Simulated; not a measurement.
# Fe2SnTi, LDA: a self-consistent calculation at fixed positions

Program: an electronic-structure code (development build), plane waves with its own PAW datasets. The cell is strained, with displaced atoms. It was generated, and needn't be a real material.

## Input

Lengths are in Å, energies in eV and positions fractional. Keys for the starting density, mixing and convergence are left out.

```yaml
crystal:
  lattice:
    - [-0.043699, 2.923004, 2.970078]
    - [2.987023, -0.042744, 2.969123]
    - [3.013791, 2.948817, -0.069512]
  atoms:
    - { symbol: Fe, position: [0.23669, 0.237291, 0.261196], spin: 4, spin_axis: [0.71467, 0.69926, -0.01648] }
    - { symbol: Fe, position: [0.748165, 0.7282, 0.783272], spin: -4, spin_axis: [0.71467, 0.69926, -0.01648] }
    - { symbol: Sn, position: [0.995118, 0.036579, 0.938815] }
    - { symbol: Ti, position: [0.556626, 0.482893, 0.476804], spin: 1, spin_axis: [0.71467, 0.69926, -0.01648] }
kpoints:
  mp_grid: { grid: [5, 5, 5], shift: [0.0, 0.5, 0.5] }
magnetization:
  noncollinear: true
  spin_orbit: false
scf:
  occupations: { method: gaussian, width: 0.0331 }
hamiltonian:
  pseudopotentials: { kind: paw }
  xc: lda
basis:
  ecutwfc: 420
```

## Result

- Free energy: -17170.5223 eV per cell, -4292.6306 eV per atom (its zero depends on the PAW datasets)
- Energy extrapolated to zero smearing: -17170.5219 eV per cell
- Valence electrons: 58
- k-points at the start of the run: 63
- Spin: spinor wavefunctions, with every site's spin moment under 0.01 μB

Electrons near each atom are the smooth valence density's integral over a sphere (radii in Å: Fe 1.40, Sn 1.40, Ti 1.40). The spheres may overlap, only waves up to 11 Å⁻¹ are summed, and the values aren't ionic charges.

| Atom | Electrons |
|---|---|
| Fe 1 | 16.13 |
| Fe 2 | 16.16 |
| Sn 3 | 12.86 |
| Ti 4 | 11.32 |

Long-wave Fourier components of the smooth valence density, as the integral over the cell of the density times exp(-iG·r), in electrons:

| h k l | d, Å | Re | Im |
|---|---|---|---|
| 0 0 1 | 3.504 | 2.17 | 2.03 |
| 0 1 0 | 3.464 | 0.11 | -3.05 |
| 1 0 0 | 3.463 | 2.45 | 3.20 |
| 1 1 1 | 3.397 | -1.02 | 2.47 |
| 0 1 1 | 3.022 | -7.84 | 3.88 |
| 1 1 0 | 3.003 | -7.63 | -7.07 |
| 1 0 1 | 2.957 | -8.14 | 3.85 |
| 1 0 -1 | 2.155 | 27.6 | -1.14 |
| 0 1 -1 | 2.132 | 27.0 | 0.92 |
| 1 -1 0 | 2.120 | 27.7 | -1.93 |
| 1 1 2 | 2.107 | 27.1 | 1.06 |
| 1 2 1 | 2.106 | 28.1 | 1.97 |
| 2 1 1 | 2.083 | 27.1 | 0.06 |
| 1 1 -1 | 1.832 | -0.98 | -1.17 |

This state isn't known to be the ground state.
